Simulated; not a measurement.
# Cr4V2C4, PBE: a self-consistent calculation at fixed positions

Program: an electronic-structure code (development build), plane waves with its own PAW datasets. The cell is strained, with displaced atoms. It was generated, and needn't be a real material.

## Input

Lengths are in Å, energies in eV and positions fractional. Keys for the starting density, mixing and convergence are left out.

```yaml
crystal:
  lattice:
    - [2.887104, -0.057379, -0.034729]
    - [1.536879, -4.693899, -0.03041]
    - [0.085167, -0.019669, -6.873286]
  atoms:
    - { symbol: Cr, position: [0.101356, 0.760422, 0.93731] }
    - { symbol: Cr, position: [0.88953, 0.299381, 0.420956] }
    - { symbol: Cr, position: [0.883871, 0.272568, 0.101408] }
    - { symbol: Cr, position: [0.144436, 0.724167, 0.542597] }
    - { symbol: V, position: [0.440313, 0.151819, 0.740329] }
    - { symbol: V, position: [0.578535, 0.813419, 0.277051] }
    - { symbol: C, position: [0.847266, 0.453029, 0.778486] }
    - { symbol: C, position: [0.315642, 0.515805, 0.24761] }
    - { symbol: C, position: [0.388543, 0.029553, 0.998895] }
    - { symbol: C, position: [0.486143, 0.037793, 0.494738] }
kpoints:
  mp_grid: { grid: [7, 4, 3], shift: [0.0, 0.5, 0.5] }
magnetization:
  spin_polarized: false
scf:
  occupations: { method: fermi_dirac }
  lower_state_search: "off"
hamiltonian:
  pseudopotentials: { kind: paw }
  xc: pbe
basis:
  ecutwfc: 420
```

## Result

- Free energy: -20337.5330 eV per cell, -2033.7533 eV per atom (its zero depends on the PAW datasets)
- Energy extrapolated to zero smearing: -20337.4084 eV per cell
- Valence electrons: 98
- k-points at the start of the run: 42
- Spin: not polarised

Electrons near each atom are the smooth valence density's integral over a sphere (radii in Å: Cr 1.40, V 1.40, C 1.06). The spheres may overlap, only waves up to 11 Å⁻¹ are summed, and the values aren't ionic charges.

| Atom | Electrons |
|---|---|
| Cr 1 | 14.09 |
| Cr 2 | 14.62 |
| Cr 3 | 14.71 |
| Cr 4 | 14.09 |
| V 5 | 13.63 |
| V 6 | 13.61 |
| C 7 | 3.75 |
| C 8 | 4.10 |
| C 9 | 4.44 |
| C 10 | 4.48 |

Long-wave Fourier components of the smooth valence density, as its integral over the cell times exp(-iG·r), in electrons:

| h k l | d, Å | Re | Im |
|---|---|---|---|
| 0 0 1 | 6.872 | -3.53 | -5.45 |
| 0 1 0 | 4.662 | 4.05 | -0.33 |
| 0 1 1 | 3.867 | 2.23 | 3.38 |
| 0 1 -1 | 3.849 | 2.84 | -5.25 |
| 0 0 2 | 3.436 | 6.94 | 3.90 |
| 1 1 0 | 2.787 | 3.62 | -4.00 |
| 0 1 2 | 2.772 | -7.86 | 5.68 |
| 0 1 -2 | 2.759 | 4.37 | 5.54 |
| 1 0 0 | 2.725 | 8.33 | -1.69 |
| 1 1 1 | 2.606 | -15.2 | -2.68 |
| 1 1 -1 | 2.561 | 19.1 | 2.90 |
| 1 0 1 | 2.552 | 15.2 | -1.10 |
| 1 0 -1 | 2.515 | -9.44 | 1.56 |
| 0 2 0 | 2.331 | -29.5 | 2.85 |

This state isn't known to be the ground state.
